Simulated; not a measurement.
# S8Hf2Sc4, PBEsol: a self-consistent calculation at fixed positions

Program: an electronic-structure code (development build), plane waves with its own PAW datasets. The cell is a known structure type with other elements put in, at an estimated volume. It was generated, and needn't be a real material.

## Input

Lengths are in Å, energies in eV and positions fractional. Keys for the starting density, mixing and convergence are left out.

```yaml
crystal:
  lattice:
    - [0.0, 5.374088, 5.374088]
    - [5.374088, 0.0, 5.374088]
    - [5.374088, 5.374088, 0.0]
  atoms:
    - { symbol: S, position: [0.383, 0.383, 0.383] }
    - { symbol: S, position: [0.399, 0.867, 0.867] }
    - { symbol: S, position: [0.383, 0.383, 0.851] }
    - { symbol: S, position: [0.867, 0.399, 0.867] }
    - { symbol: S, position: [0.851, 0.383, 0.383] }
    - { symbol: S, position: [0.867, 0.867, 0.867] }
    - { symbol: S, position: [0.383, 0.851, 0.383] }
    - { symbol: S, position: [0.867, 0.867, 0.399] }
    - { symbol: Hf, position: [0.0, 0.0, 0.0] }
    - { symbol: Hf, position: [0.25, 0.25, 0.25] }
    - { symbol: Sc, position: [0.625, 0.625, 0.625] }
    - { symbol: Sc, position: [0.125, 0.625, 0.625] }
    - { symbol: Sc, position: [0.625, 0.625, 0.125] }
    - { symbol: Sc, position: [0.625, 0.125, 0.625] }
kpoints:
  mp_grid: { grid: [3, 3, 3], shift: [0.0, 0.0, 0.0] }
magnetization:
  spin_polarized: false
scf:
  occupations: { method: fermi_dirac }
  lower_state_search: "off"
hamiltonian:
  pseudopotentials: { kind: paw }
  xc: pbesol
basis:
  ecutwfc: 420
```

## Result

- Free energy: -46743.1837 eV per cell, -3338.7988 eV per atom (its zero depends on the PAW datasets)
- Energy extrapolated to zero smearing: -46743.0346 eV per cell
- Valence electrons: 144
- k-points at the start of the run: 4
- Spin: not polarised

Electrons near each atom are the smooth valence density's integral over a sphere (radii in Å: S 1.32, Hf 1.40, Sc 1.40). The spheres may overlap, only waves up to 11 Å⁻¹ are summed, and the values aren't ionic charges.

| Atom | Electrons |
|---|---|
| S 1 | 5.45 |
| S 2 | 5.45 |
| S 3 | 5.45 |
| S 4 | 5.45 |
| S 5 | 5.45 |
| S 6 | 5.45 |
| S 7 | 5.45 |
| S 8 | 5.45 |
| Hf 9 | 23.98 |
| Hf 10 | 23.98 |
| Sc 11 | 9.60 |
| Sc 12 | 9.60 |
| Sc 13 | 9.60 |
| Sc 14 | 9.60 |

Long-wave Fourier components of the smooth valence density, as its integral over the cell times exp(-iG·r), in electrons:

| h k l | d, Å | Re | Im |
|---|---|---|---|
| 0 0 1 | 6.205 | 7.80 | -7.80 |
| 0 1 0 | 6.205 | 7.80 | -7.80 |
| 1 0 0 | 6.205 | 7.80 | -7.80 |
| 1 1 1 | 6.205 | 7.80 | 7.80 |
| 0 1 -1 | 3.800 | 39.6 | 0.00 |
| 1 0 -1 | 3.800 | 39.6 | 0.00 |
| 1 1 2 | 3.800 | 39.6 | 0.00 |
| 1 2 1 | 3.800 | 39.6 | 0.00 |
| 1 -1 0 | 3.800 | 39.6 | 0.00 |
| 2 1 1 | 3.800 | 39.6 | 0.00 |
| 0 1 2 | 3.241 | 27.3 | 27.3 |
| 0 2 1 | 3.241 | 27.3 | 27.3 |
| 1 0 2 | 3.241 | 27.3 | 27.3 |
| 1 2 2 | 3.241 | 27.3 | -27.3 |

This state isn't known to be the ground state.
